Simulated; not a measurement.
# CdS4Na2Sn, PBE: a self-consistent calculation at fixed positions

Program: an electronic-structure code (development build), plane waves with its own PAW datasets. The cell is a crystal's, with a point defect. It was generated, and needn't be a real material.

## Input

Lengths are in Å, energies in eV and positions fractional. Keys for the starting density, mixing and convergence are left out.

```yaml
crystal:
  lattice:
    - [4.633175, 4.62859, -0.038072]
    - [4.518117, -4.51523, 0.151611]
    - [4.525451, 0.150909, -4.573884]
  atoms:
    - { symbol: Cd, position: [0.981929, 0.992784, 0.515345] }
    - { symbol: S, position: [0.239944, 0.732399, 0.02869] }
    - { symbol: Na, position: [0.796954, 0.213507, 0.984768] }
    - { symbol: Na, position: [0.547749, 0.458669, 0.48737] }
    - { symbol: S, position: [0.615583, 0.862541, 0.982689] }
    - { symbol: Sn, position: [0.130522, 0.385432, 0.053368] }
    - { symbol: S, position: [0.324992, 0.065443, 0.564457] }
    - { symbol: S, position: [0.913948, 0.661265, 0.457755] }
kpoints:
  mp_grid: { grid: [4, 4, 4], shift: [0.5, 0.0, 0.5] }
magnetization:
  spin_polarized: false
scf:
  occupations: { method: fermi_dirac }
  lower_state_search: "off"
hamiltonian:
  pseudopotentials: { kind: paw }
  xc: pbe
basis:
  ecutwfc: 420
```

## Result

- Free energy: -20859.3722 eV per cell, -2607.4215 eV per atom (its zero depends on the PAW datasets)
- Energy extrapolated to zero smearing: -20859.2849 eV per cell
- Valence electrons: 76
- k-points at the start of the run: 32
- Spin: not polarised

Electrons near each atom are the smooth valence density's integral over a sphere (radii in Å: Cd 1.40, S 1.32, Na 1.40, Sn 1.40). The spheres may overlap, only waves up to 11 Å⁻¹ are summed, and the values aren't ionic charges.

| Atom | Electrons |
|---|---|
| Cd 1 | 19.05 |
| S 2 | 5.37 |
| Na 3 | 8.34 |
| Na 4 | 8.37 |
| S 5 | 5.30 |
| Sn 6 | 12.51 |
| S 7 | 5.20 |
| S 8 | 5.32 |

Long-wave Fourier components of the smooth valence density, as the integral over the cell of the density times exp(-iG·r), in electrons:

| h k l | d, Å | Re | Im |
|---|---|---|---|
| 1 0 1 | 5.377 | -7.38 | -6.84 |
| 0 1 0 | 5.370 | 7.25 | -6.37 |
| 1 0 0 | 5.314 | 18.3 | 0.33 |
| 0 1 1 | 5.145 | -14.6 | 0.27 |
| 0 0 1 | 4.627 | -6.14 | -1.55 |
| 1 1 1 | 4.574 | -18.1 | 2.73 |
| 1 -1 0 | 4.568 | 11.7 | 7.61 |
| 1 -1 1 | 3.320 | -26.5 | 24.3 |
| 1 1 0 | 3.292 | 13.7 | 1.93 |
| 2 0 1 | 3.274 | -31.7 | -12.0 |
| 1 1 2 | 3.214 | 15.5 | 5.88 |
| 0 2 1 | 3.191 | -25.5 | 8.50 |
| 1 -1 -1 | 3.185 | -30.4 | 21.8 |
| 0 1 -1 | 2.828 | -10.0 | -12.2 |

This state isn't known to be the ground state.
